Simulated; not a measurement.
# Sn2Lu2Au2, PBE: a self-consistent calculation at fixed positions

Program: an electronic-structure code (development build), plane waves with its own PAW datasets. The cell is strained, with displaced atoms. It was generated, and needn't be a real material.

## Input

Lengths are in Å, energies in eV and positions fractional. Keys for the starting density, mixing and convergence are left out.

```yaml
crystal:
  lattice:
    - [-3.280698, 6.565628, 3.281603]
    - [3.281829, 0.000878, 3.280979]
    - [3.287549, 3.28866, -0.004841]
  atoms:
    - { symbol: Sn, position: [0.996982, 0.98688, 0.037907] }
    - { symbol: Sn, position: [0.569288, 0.517992, 0.948096] }
    - { symbol: Lu, position: [0.225132, 0.651921, 0.525564] }
    - { symbol: Lu, position: [0.750843, 0.292933, 0.489983] }
    - { symbol: Au, position: [0.101424, 0.376275, 0.243136] }
    - { symbol: Au, position: [0.612001, 0.857402, 0.210825] }
kpoints:
  mp_grid: { grid: [3, 5, 5], shift: [0.0, 0.0, 0.0] }
magnetization:
  spin_polarized: false
scf:
  occupations: { method: fermi_dirac }
  lower_state_search: "off"
hamiltonian:
  pseudopotentials: { kind: paw }
  xc: pbe
basis:
  ecutwfc: 420
```

## Result

- Free energy: -67814.2790 eV per cell, -11302.3798 eV per atom (its zero depends on the PAW datasets)
- Energy extrapolated to zero smearing: -67814.2583 eV per cell
- Valence electrons: 116
- k-points at the start of the run: 38
- Spin: not polarised

Electrons near each atom are the smooth valence density's integral over a sphere (radii in Å: Sn 1.40, Lu 1.40, Au 1.40). The spheres may overlap, only waves up to 11 Å⁻¹ are summed, and the values aren't ionic charges.

| Atom | Electrons |
|---|---|
| Sn 1 | 12.45 |
| Sn 2 | 12.48 |
| Lu 3 | 22.95 |
| Lu 4 | 23.10 |
| Au 5 | 18.17 |
| Au 6 | 18.17 |

Long-wave Fourier components of the smooth valence density, as the integral over the cell of the density times exp(-iG·r), in electrons:

| h k l | d, Å | Re | Im |
|---|---|---|---|
| 1 0 0 | 7.581 | 5.63 | 6.78 |
| 1 0 1 | 3.966 | -0.67 | -0.13 |
| 0 1 1 | 3.961 | 15.4 | 1.78 |
| 0 1 0 | 3.959 | -17.9 | 0.13 |
| 0 0 1 | 3.799 | -15.6 | -24.7 |
| 1 1 1 | 3.791 | -23.9 | 15.8 |
| 2 0 0 | 3.790 | -15.4 | -39.8 |
| 1 -1 0 | 3.790 | -18.7 | 27.4 |
| 2 0 1 | 3.285 | 28.6 | -11.8 |
| 1 -1 -1 | 3.284 | 25.9 | -3.44 |
| 1 1 0 | 3.284 | 21.6 | -0.20 |
| 1 0 -1 | 3.018 | -6.72 | 9.17 |
| 2 1 1 | 3.012 | -11.9 | -1.31 |
| 2 -1 0 | 3.012 | 9.43 | 6.82 |

This state isn't known to be the ground state.
